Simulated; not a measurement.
# Rb2Cu2Sr2F6, PBE +U: a self-consistent calculation at fixed positions

Program: an electronic-structure code (development build), plane waves with its own PAW datasets. The cell is a known structure type with other elements put in, at an estimated volume. It was generated, and needn't be a real material.

## Input

Lengths are in Å, energies in eV and positions fractional. Keys for the starting density, mixing and convergence are left out.

```yaml
crystal:
  lattice:
    - [3.75320464, 0.0, 0.0]
    - [1.87660282, -6.80708229, 0.0]
    - [0.0, 0.0, -9.68400858]
  atoms:
    - { symbol: Rb, position: [0.7418, 0.5164, 0.75] }
    - { symbol: Rb, position: [0.2582, 0.4836, 0.25] }
    - { symbol: Cu, position: [0.46517, 0.06966, 0.75], spin: 1.0 }
    - { symbol: Cu, position: [0.53483, 0.93034, 0.25], spin: 1.0 }
    - { symbol: Sr, position: [0.0, 0.0, 0.0] }
    - { symbol: Sr, position: [0.0, 0.0, 0.5] }
    - { symbol: F, position: [0.05873, 0.88254, 0.75] }
    - { symbol: F, position: [0.94127, 0.11746, 0.25] }
    - { symbol: F, position: [0.37895, 0.2421, 0.94161] }
    - { symbol: F, position: [0.62105, 0.7579, 0.44161] }
    - { symbol: F, position: [0.62105, 0.7579, 0.05839] }
    - { symbol: F, position: [0.37895, 0.2421, 0.55839] }
kpoints:
  mp_grid: { grid: [5, 3, 2], shift: [0.0, 0.5, 0.0] }
magnetization:
  spin_polarized: true
scf:
  occupations: { method: cold, width: 0.046 }
  lower_state_search: "off"
hamiltonian:
  pseudopotentials: { kind: paw }
  xc: pbe
  hubbard:
    projectors: all-electron-ortho-atomic
    sites: [{ species: Cu, l: d, u_eff: 3.26 }]
basis:
  ecutwfc: 420
```

## Result

- Free energy: -31732.9315 eV per cell, -2644.4110 eV per atom (its zero depends on the PAW datasets)
- Energy extrapolated to zero smearing: -31732.9311 eV per cell
- Valence electrons: 118
- k-points at the start of the run: 16
- Spin: collinear, with every site's spin moment under 0.01 μB

Electrons near each atom are the smooth valence density's integral over a sphere (radii in Å: Rb 1.40, Cu 1.40, Sr 1.40, F 0.96). The spheres may overlap, only waves up to 11 Å⁻¹ are summed, and the values aren't ionic charges.

| Atom | Electrons |
|---|---|
| Rb 1 | 7.45 |
| Rb 2 | 7.45 |
| Cu 3 | 18.37 |
| Cu 4 | 18.37 |
| Sr 5 | 8.06 |
| Sr 6 | 8.06 |
| F 7 | 6.66 |
| F 8 | 6.66 |
| F 9 | 6.67 |
| F 10 | 6.67 |
| F 11 | 6.67 |
| F 12 | 6.67 |

Long-wave Fourier components of the smooth valence density, as its integral over the cell times exp(-iG·r), in electrons:

| h k l | d, Å | Re | Im |
|---|---|---|---|
| 0 1 0 | 6.807 | 45.5 | 0.00 |
| 0 1 1 | 5.569 | 14.0 | 0.00 |
| 0 1 -1 | 5.569 | -14.0 | 0.00 |
| 0 0 2 | 4.842 | -26.5 | 0.00 |
| 0 1 2 | 3.946 | -14.5 | 0.00 |
| 0 1 -2 | 3.946 | -14.5 | 0.00 |
| 1 0 0 | 3.618 | -26.3 | 0.00 |
| 1 1 0 | 3.618 | -26.3 | 0.00 |
| 0 2 0 | 3.404 | 17.5 | 0.00 |
| 1 0 1 | 3.389 | 6.99 | 0.00 |
| 1 0 -1 | 3.389 | -6.99 | 0.00 |
| 1 1 1 | 3.389 | -6.99 | 0.00 |
| 1 1 -1 | 3.389 | 6.99 | 0.00 |
| 0 2 1 | 3.211 | 14.4 | 0.00 |

This state isn't known to be the ground state.
